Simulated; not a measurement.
# Yb2Li2Be4, PBE: a self-consistent calculation at fixed positions

Program: an electronic-structure code (development build), plane waves with its own PAW datasets. The cell is a known structure type with other elements put in, at an estimated volume. It was generated, and needn't be a real material.

## Input

Lengths are in Å, energies in eV and positions fractional. Keys for the starting density, mixing and convergence are left out.

```yaml
crystal:
  lattice:
    - [3.29331905, 0.0, 0.0]
    - [-3.29331905, 5.70419981, 0.0]
    - [0.0, -1.9013969, 5.60045452]
  atoms:
    - { symbol: Yb, position: [0.5, 0.0, 0.5] }
    - { symbol: Yb, position: [0.5, 0.5, 0.5] }
    - { symbol: Li, position: [0.0, 0.0, 0.0] }
    - { symbol: Li, position: [0.0, 0.5, 0.0] }
    - { symbol: Be, position: [0.24146, 0.24146, 0.72438] }
    - { symbol: Be, position: [0.24146, 0.74146, 0.72438] }
    - { symbol: Be, position: [0.75854, 0.25854, 0.27562] }
    - { symbol: Be, position: [0.75854, 0.75854, 0.27562] }
kpoints:
  mp_grid: { grid: [6, 4, 3], shift: [0.0, 0.0, 0.5] }
magnetization:
  spin_polarized: true
scf:
  occupations: { method: fermi_dirac, width: 0.1216 }
hamiltonian:
  pseudopotentials: { kind: paw }
  xc: pbe
basis:
  ecutwfc: 420
```

## Result

- Free energy: -28359.1767 eV per cell, -3544.8971 eV per atom (its zero depends on the PAW datasets)
- Energy extrapolated to zero smearing: -28359.0093 eV per cell
- Valence electrons: 62
- k-points at the start of the run: 38
- Spin: collinear, with every site's spin moment under 0.01 μB

Electrons near each atom are the smooth valence density's integral over a sphere (radii in Å: Yb 1.40, Li 1.40, Be 1.31). The spheres may overlap, only waves up to 11 Å⁻¹ are summed, and the values aren't ionic charges.

| Atom | Electrons |
|---|---|
| Yb 1 | 22.75 |
| Yb 2 | 22.75 |
| Li 3 | 2.98 |
| Li 4 | 2.98 |
| Be 5 | 2.10 |
| Be 6 | 2.10 |
| Be 7 | 2.10 |
| Be 8 | 2.10 |

Long-wave Fourier components of the smooth valence density, as its integral over the cell times exp(-iG·r), in electrons:

| h k l | d, Å | Re | Im |
|---|---|---|---|
| 0 0 1 | 5.601 | -38.2 | 0.00 |
| 0 2 -1 | 2.812 | -27.5 | 0.00 |
| 1 0 0 | 2.812 | -27.5 | 0.00 |
| 1 -2 0 | 2.812 | -27.5 | 0.00 |
| 0 0 2 | 2.800 | 33.6 | 0.00 |
| 0 2 0 | 2.701 | 32.6 | 0.00 |
| 1 0 -1 | 2.701 | 32.6 | 0.00 |
| 1 -2 1 | 2.701 | 32.6 | 0.00 |
| 1 0 1 | 2.360 | 31.5 | 0.00 |
| 1 -2 -1 | 2.360 | 31.5 | 0.00 |
| 0 2 -2 | 2.360 | 31.5 | 0.00 |
| 0 2 1 | 2.174 | -22.3 | 0.00 |
| 1 0 -2 | 2.174 | -22.3 | 0.00 |
| 1 -2 2 | 2.174 | -22.3 | 0.00 |

This state isn't known to be the ground state.
